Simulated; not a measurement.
# O8Zn2Ag4Sn2, LDA: a self-consistent calculation at fixed positions

Program: an electronic-structure code (development build), plane waves with its own PAW datasets. The cell is a known structure type with other elements put in, then strained and with its atoms displaced. It was generated, and needn't be a real material.

## Input

Lengths are in Å, energies in eV and positions fractional. Keys for the starting density, mixing and convergence are left out.

```yaml
crystal:
  lattice:
    - [7.433748, -0.015204, -0.025698]
    - [-0.011968, 5.830206, -0.001718]
    - [0.004797, -0.001735, 5.723499]
  atoms:
    - { symbol: O, position: [0.261444, 0.785265, 0.316952] }
    - { symbol: O, position: [0.769338, 0.259201, 0.850649] }
    - { symbol: Zn, position: [0.016261, 0.190183, 0.008658] }
    - { symbol: Zn, position: [0.525272, 0.79767, 0.486845] }
    - { symbol: O, position: [0.730373, 0.645129, 0.421296] }
    - { symbol: O, position: [0.257667, 0.360143, 0.90597] }
    - { symbol: O, position: [0.533774, 0.107493, 0.39453] }
    - { symbol: O, position: [0.041875, 0.876469, 0.89839] }
    - { symbol: Ag, position: [0.744021, 0.667802, 0.96517] }
    - { symbol: Ag, position: [0.246349, 0.310752, 0.519726] }
    - { symbol: Sn, position: [0.275199, 0.706999, 0.996904] }
    - { symbol: Sn, position: [0.758956, 0.329705, 0.473372] }
    - { symbol: O, position: [0.942245, 0.11928, 0.329975] }
    - { symbol: O, position: [0.419227, 0.833288, 0.829452] }
    - { symbol: Ag, position: [0.520698, 0.236045, 0.019992] }
    - { symbol: Ag, position: [0.026581, 0.797688, 0.52392] }
kpoints:
  mp_grid: { grid: [3, 3, 3], shift: [0.0, 0.5, 0.5] }
magnetization:
  spin_polarized: false
scf:
  occupations: { method: fermi_dirac, width: 0.0517 }
  lower_state_search: "off"
hamiltonian:
  pseudopotentials: { kind: paw }
  xc: lda
basis:
  ecutwfc: 420
```

## Result

- Free energy: -52514.0061 eV per cell, -3282.1254 eV per atom (its zero depends on the PAW datasets)
- Energy extrapolated to zero smearing: -52514.0038 eV per cell
- Valence electrons: 176
- k-points at the start of the run: 14
- Spin: not polarised

Electrons near each atom are the smooth valence density's integral over a sphere (radii in Å: O 0.95, Zn 1.40, Ag 1.40, Sn 1.40). The spheres may overlap, only waves up to 11 Å⁻¹ are summed, and the values aren't ionic charges.

| Atom | Electrons |
|---|---|
| O 1 | 5.63 |
| O 2 | 5.53 |
| Zn 3 | 11.58 |
| Zn 4 | 11.89 |
| O 5 | 5.69 |
| O 6 | 5.56 |
| O 7 | 5.56 |
| O 8 | 5.60 |
| Ag 9 | 17.79 |
| Ag 10 | 17.81 |
| Sn 11 | 13.72 |
| Sn 12 | 12.60 |
| O 13 | 5.57 |
| O 14 | 5.91 |
| Ag 15 | 18.10 |
| Ag 16 | 18.07 |

Long-wave Fourier components of the smooth valence density, as its integral over the cell times exp(-iG·r), in electrons:

| h k l | d, Å | Re | Im |
|---|---|---|---|
| 1 0 0 | 7.434 | -1.94 | -1.05 |
| 0 1 0 | 5.830 | -0.42 | 1.09 |
| 0 0 1 | 5.723 | 0.81 | 2.79 |
| 1 -1 0 | 4.597 | 5.02 | -12.8 |
| 1 1 0 | 4.578 | 6.22 | 0.83 |
| 1 0 -1 | 4.541 | -12.7 | 1.07 |
| 1 0 1 | 4.529 | -6.58 | 7.37 |
| 0 1 -1 | 4.086 | 1.37 | -0.59 |
| 0 1 1 | 4.083 | -8.22 | -9.46 |
| 2 0 0 | 3.717 | -5.95 | -6.75 |
| 1 -1 -1 | 3.586 | 0.24 | -7.65 |
| 1 -1 1 | 3.582 | 1.48 | 2.89 |
| 1 1 -1 | 3.579 | 9.84 | 2.49 |
| 1 1 1 | 3.572 | 6.86 | -6.84 |

This state isn't known to be the ground state.
